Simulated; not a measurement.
# O4Hf2, Hartree-Fock: a self-consistent calculation at fixed positions

Program: an electronic-structure code (development build), plane waves with its own PAW datasets. The cell is a known structure type with other elements put in, at an estimated volume. It was generated, and needn't be a real material.

## Input

Lengths are in Å, energies in eV and positions fractional. Keys for the starting density, mixing and convergence are left out.

```yaml
crystal:
  lattice:
    - [3.754008, 0.0, 0.0]
    - [0.0, 3.754008, 0.0]
    - [0.0, 0.0, 5.416913]
  atoms:
    - { symbol: O, position: [0.0, 0.5, 0.201] }
    - { symbol: O, position: [0.0, 0.5, 0.701] }
    - { symbol: O, position: [0.5, 0.0, 0.299] }
    - { symbol: O, position: [0.5, 0.0, 0.799] }
    - { symbol: Hf, position: [0.0, 0.0, 0.0] }
    - { symbol: Hf, position: [0.5, 0.5, 0.5] }
kpoints:
  mp_grid: { grid: [3, 3, 2], shift: [0, 0, 0] }
magnetization:
  spin_polarized: false
scf:
  occupations: { method: fermi_dirac }
hamiltonian:
  pseudopotentials: { kind: paw }
  xc: hf
basis:
  ecutwfc: 420
```

## Result

The hybrid ran on the mesh above. Its free energy and density were then corrected to a 5×5×4 mesh, by adding the change that a PBE run showed between the two meshes.

- Free energy: -33444.4725 eV per cell, -5574.0788 eV per atom (its zero depends on the PAW datasets)
- Valence electrons: 76
- k-points at the start of the run: 6
- Spin: not polarised

Electrons near each atom are the smooth valence density's integral over a sphere (radii in Å: O 0.95, Hf 1.40). The spheres may overlap, only waves up to 11 Å⁻¹ are summed, and the values aren't ionic charges.

| Atom | Electrons |
|---|---|
| O 1 | 5.88 |
| O 2 | 5.88 |
| O 3 | 5.88 |
| O 4 | 5.88 |
| Hf 5 | 23.50 |
| Hf 6 | 23.50 |

Long-wave Fourier components of the smooth valence density, as its integral over the cell times exp(-iG·r), in electrons:

| h k l | d, Å | Re | Im |
|---|---|---|---|
| 0 1 1 | 3.086 | 34.9 | 0.00 |
| 0 1 -1 | 3.086 | 34.9 | 0.00 |
| 1 0 1 | 3.086 | 34.9 | 0.00 |
| 1 0 -1 | 3.086 | 34.9 | 0.00 |
| 0 0 2 | 2.708 | 17.9 | 0.00 |
| 1 1 0 | 2.655 | 14.4 | 0.00 |
| 1 -1 0 | 2.655 | 14.4 | 0.00 |
| 0 1 2 | 2.196 | 0.00 | 8.17 |
| 0 1 -2 | 2.196 | 0.00 | -8.17 |
| 1 0 2 | 2.196 | 0.00 | -8.17 |
| 1 0 -2 | 2.196 | 0.00 | 8.17 |
| 1 1 2 | 1.896 | 32.1 | 0.00 |
| 1 1 -2 | 1.896 | 32.1 | 0.00 |
| 1 -1 2 | 1.896 | 32.1 | 0.00 |

This state isn't known to be the ground state.
